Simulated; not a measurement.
# Cu2Y2O4, r2SCAN: a self-consistent calculation at fixed positions

Program: an electronic-structure code (development build), plane waves with its own PAW datasets. The cell is a known structure type with other elements put in, then strained and with its atoms displaced. It was generated, and needn't be a real material.

## Input

Lengths are in Å, energies in eV and positions fractional. Keys for the starting density, mixing and convergence are left out.

```yaml
crystal:
  lattice:
    - [1.703813, 2.96215, 0.000127]
    - [-1.705436, 2.963087, -0.000178]
    - [0.00108, -0.000105, 12.111427]
  atoms:
    - { symbol: Cu, position: [0.341493, 0.321041, 0.251382] }
    - { symbol: Cu, position: [0.67096, 0.657131, 0.743132] }
    - { symbol: "Y", position: [0.034057, 0.983403, 0.003046] }
    - { symbol: "Y", position: [0.022603, 0.988845, 0.50286] }
    - { symbol: O, position: [0.318002, 0.339721, 0.090259] }
    - { symbol: O, position: [0.662554, 0.67217, 0.586394] }
    - { symbol: O, position: [0.333516, 0.354399, 0.401272] }
    - { symbol: O, position: [0.660541, 0.672958, 0.914723] }
kpoints:
  mp_grid: { grid: [6, 6, 2], shift: [0.5, 0.5, 0.0] }
magnetization:
  spin_polarized: true
scf:
  occupations: { method: fermi_dirac }
hamiltonian:
  pseudopotentials: { kind: paw }
  xc: r2scan
basis:
  ecutwfc: 500
```

## Result

- Free energy: -23265.6688 eV per cell, -2908.2086 eV per atom (its zero depends on the PAW datasets)
- Energy extrapolated to zero smearing: -23265.6688 eV per cell
- Valence electrons: 84
- k-points at the start of the run: 36
- Spin: collinear, with every site's spin moment under 0.01 μB

Electrons near each atom are the smooth valence density's integral over a sphere (radii in Å: Cu 1.40, Y 1.40, O 0.95). The spheres may overlap, only waves up to 11 Å⁻¹ are summed, and the values aren't ionic charges.

| Atom | Electrons |
|---|---|
| Cu 1 | 18.71 |
| Cu 2 | 18.40 |
| Y 3 | 9.19 |
| Y 4 | 9.12 |
| O 5 | 5.78 |
| O 6 | 5.80 |
| O 7 | 5.76 |
| O 8 | 5.75 |

Long-wave Fourier components of the smooth valence density, as the integral over the cell of the density times exp(-iG·r), in electrons:

| h k l | d, Å | Re | Im |
|---|---|---|---|
| 0 0 1 | 12.111 | -0.73 | -0.61 |
| 0 0 2 | 6.056 | -8.00 | -1.62 |
| 0 0 3 | 4.037 | 3.46 | 0.37 |
| 0 0 4 | 3.028 | 28.2 | 0.60 |
| 1 1 0 | 2.963 | -12.8 | -1.22 |
| 0 1 0 | 2.956 | -13.3 | 0.53 |
| 1 0 0 | 2.954 | -13.5 | -1.60 |
| 1 1 -1 | 2.878 | -33.3 | -0.69 |
| 1 1 1 | 2.878 | 32.7 | 0.74 |
| 0 1 -1 | 2.872 | 33.4 | 0.45 |
| 0 1 1 | 2.871 | -32.2 | -1.50 |
| 1 0 1 | 2.870 | -32.2 | -0.28 |
| 1 0 -1 | 2.870 | 33.2 | -1.92 |
| 1 1 -2 | 2.661 | 21.0 | -1.84 |

This state isn't known to be the ground state.
